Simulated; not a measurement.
# GeS4SrLi2P, PBEsol: a self-consistent calculation at fixed positions

Program: an electronic-structure code (development build), plane waves with its own PAW datasets. The cell is a crystal's, with a point defect. It was generated, and needn't be a real material.

## Input

Lengths are in Å, energies in eV and positions fractional. Keys for the starting density, mixing and convergence are left out.

```yaml
crystal:
  lattice:
    - [-3.402044, 3.250478, 3.945695]
    - [3.417682, -3.229177, 3.940915]
    - [3.552126, 3.37926, -3.927716]
  atoms:
    - { symbol: Ge, position: [0.494761, 0.502727, 0.001842] }
    - { symbol: S, position: [0.139201, 0.525651, 0.004227] }
    - { symbol: S, position: [0.467351, 0.468684, 0.598171] }
    - { symbol: S, position: [0.524698, 0.135499, 0.990637] }
    - { symbol: S, position: [0.862252, 0.853749, 0.40986] }
    - { symbol: Sr, position: [0.989513, 0.996058, 0.997185] }
    - { symbol: Li, position: [0.742487, 0.242726, 0.490332] }
    - { symbol: Li, position: [0.247443, 0.748841, 0.497378] }
    - { symbol: P, position: [0.141367, 0.162058, 0.699972] }
kpoints:
  mp_grid: { grid: [4, 4, 4], shift: [0.0, 0.5, 0.0] }
magnetization:
  spin_polarized: false
scf:
  occupations: { method: fermi_dirac, width: 0.0296 }
  lower_state_search: "off"
hamiltonian:
  pseudopotentials: { kind: paw }
  xc: pbesol
basis:
  ecutwfc: 420
```

## Result

- Free energy: -12434.5652 eV per cell, -1381.6184 eV per atom (its zero depends on the PAW datasets)
- Energy extrapolated to zero smearing: -12434.5557 eV per cell
- Valence electrons: 59
- k-points at the start of the run: 32
- Spin: not polarised

Electrons near each atom are the smooth valence density's integral over a sphere (radii in Å: Ge 1.40, S 1.32, Sr 1.40, Li 1.40, P 1.39). The spheres may overlap, only waves up to 11 Å⁻¹ are summed, and the values aren't ionic charges.

| Atom | Electrons |
|---|---|
| Ge 1 | 13.55 |
| S 2 | 5.41 |
| S 3 | 5.30 |
| S 4 | 5.40 |
| S 5 | 5.78 |
| Sr 6 | 8.03 |
| Li 7 | 2.73 |
| Li 8 | 2.75 |
| P 9 | 5.56 |

Long-wave Fourier components of the smooth valence density, as its integral over the cell times exp(-iG·r), in electrons:

| h k l | d, Å | Re | Im |
|---|---|---|---|
| 0 1 0 | 5.230 | -6.20 | -2.65 |
| 1 0 -1 | 5.211 | -10.7 | -1.87 |
| 1 0 0 | 5.086 | -5.84 | -2.93 |
| 0 1 -1 | 5.059 | -10.8 | -1.91 |
| 0 0 1 | 4.910 | 14.7 | 3.49 |
| 1 -1 0 | 4.698 | 19.4 | 1.14 |
| 1 1 -1 | 3.943 | 3.35 | 1.97 |
| 1 -1 -1 | 3.482 | 8.68 | -1.67 |
| 1 -1 1 | 3.312 | 8.40 | 3.10 |
| 1 1 0 | 3.084 | 16.7 | 7.48 |
| 1 1 -2 | 3.065 | 19.0 | 10.7 |
| 2 0 -1 | 3.022 | 16.0 | -6.11 |
| 0 2 -1 | 3.018 | 16.5 | -6.97 |
| 0 1 1 | 2.923 | -2.57 | -3.16 |

This state isn't known to be the ground state.
